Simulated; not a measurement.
# Pt4Sb4Fe4, RPBE: a self-consistent calculation at fixed positions

Program: an electronic-structure code (development build), plane waves with its own PAW datasets. The cell is strained, with displaced atoms. It was generated, and needn't be a real material.

## Input

Lengths are in Å, energies in eV and positions fractional. Keys for the starting density, mixing and convergence are left out.

```yaml
crystal:
  lattice:
    - [6.260793, 0.015749, 0.031421]
    - [0.015749, 6.297617, -0.073361]
    - [0.031421, -0.073361, 6.341567]
  atoms:
    - { symbol: Pt, position: [0.004637, 0.025335, 0.978] }
    - { symbol: Pt, position: [0.461624, 0.032616, 0.503792] }
    - { symbol: Pt, position: [0.508364, 0.504632, 0.003398] }
    - { symbol: Pt, position: [0.025925, 0.534575, 0.513439] }
    - { symbol: Sb, position: [0.378769, 0.370974, 0.366043] }
    - { symbol: Sb, position: [0.142113, 0.596389, 0.889653] }
    - { symbol: Sb, position: [0.852421, 0.119705, 0.634791] }
    - { symbol: Sb, position: [0.607536, 0.896518, 0.087529] }
    - { symbol: Fe, position: [0.610628, 0.634743, 0.619879] }
    - { symbol: Fe, position: [0.870296, 0.402673, 0.117847] }
    - { symbol: Fe, position: [0.154146, 0.874169, 0.352975] }
    - { symbol: Fe, position: [0.372255, 0.121898, 0.901064] }
kpoints:
  mp_grid: { grid: [3, 3, 3], shift: [0.0, 0.5, 0.5] }
magnetization:
  spin_polarized: false
scf:
  occupations: { method: fermi_dirac }
  lower_state_search: "off"
hamiltonian:
  pseudopotentials: { kind: paw }
  xc: rpbe
basis:
  ecutwfc: 420
```

## Result

- Free energy: -94053.3976 eV per cell, -7837.7831 eV per atom (its zero depends on the PAW datasets)
- Energy extrapolated to zero smearing: -94052.9633 eV per cell
- Valence electrons: 196
- k-points at the start of the run: 14
- Spin: not polarised

Electrons near each atom are the smooth valence density's integral over a sphere (radii in Å: Pt 1.40, Sb 1.40, Fe 1.40). The spheres may overlap, only waves up to 11 Å⁻¹ are summed, and the values aren't ionic charges.

| Atom | Electrons |
|---|---|
| Pt 1 | 17.10 |
| Pt 2 | 17.20 |
| Pt 3 | 17.24 |
| Pt 4 | 17.05 |
| Sb 5 | 13.30 |
| Sb 6 | 13.23 |
| Sb 7 | 13.08 |
| Sb 8 | 13.17 |
| Fe 9 | 15.18 |
| Fe 10 | 15.38 |
| Fe 11 | 15.39 |
| Fe 12 | 15.62 |

Long-wave Fourier components of the smooth valence density, as its integral over the cell times exp(-iG·r), in electrons:

| h k l | d, Å | Re | Im |
|---|---|---|---|
| 0 0 1 | 6.340 | 6.93 | 2.14 |
| 0 1 0 | 6.296 | -0.80 | -2.07 |
| 1 0 0 | 6.261 | -6.37 | -9.15 |
| 0 1 -1 | 4.520 | 0.20 | -9.16 |
| 1 0 1 | 4.477 | -4.71 | 2.93 |
| 1 1 0 | 4.451 | -2.08 | -3.82 |
| 1 0 -1 | 4.433 | 6.17 | 5.59 |
| 1 -1 0 | 4.428 | -4.72 | -7.86 |
| 0 1 1 | 4.417 | 0.66 | -4.81 |
| 1 -1 1 | 3.671 | 6.47 | 11.1 |
| 1 1 -1 | 3.659 | 15.5 | -3.50 |
| 1 1 1 | 3.627 | 12.5 | -9.74 |
| 1 -1 -1 | 3.591 | 26.4 | 0.27 |
| 0 0 2 | 3.170 | 51.3 | 0.06 |

This state isn't known to be the ground state.
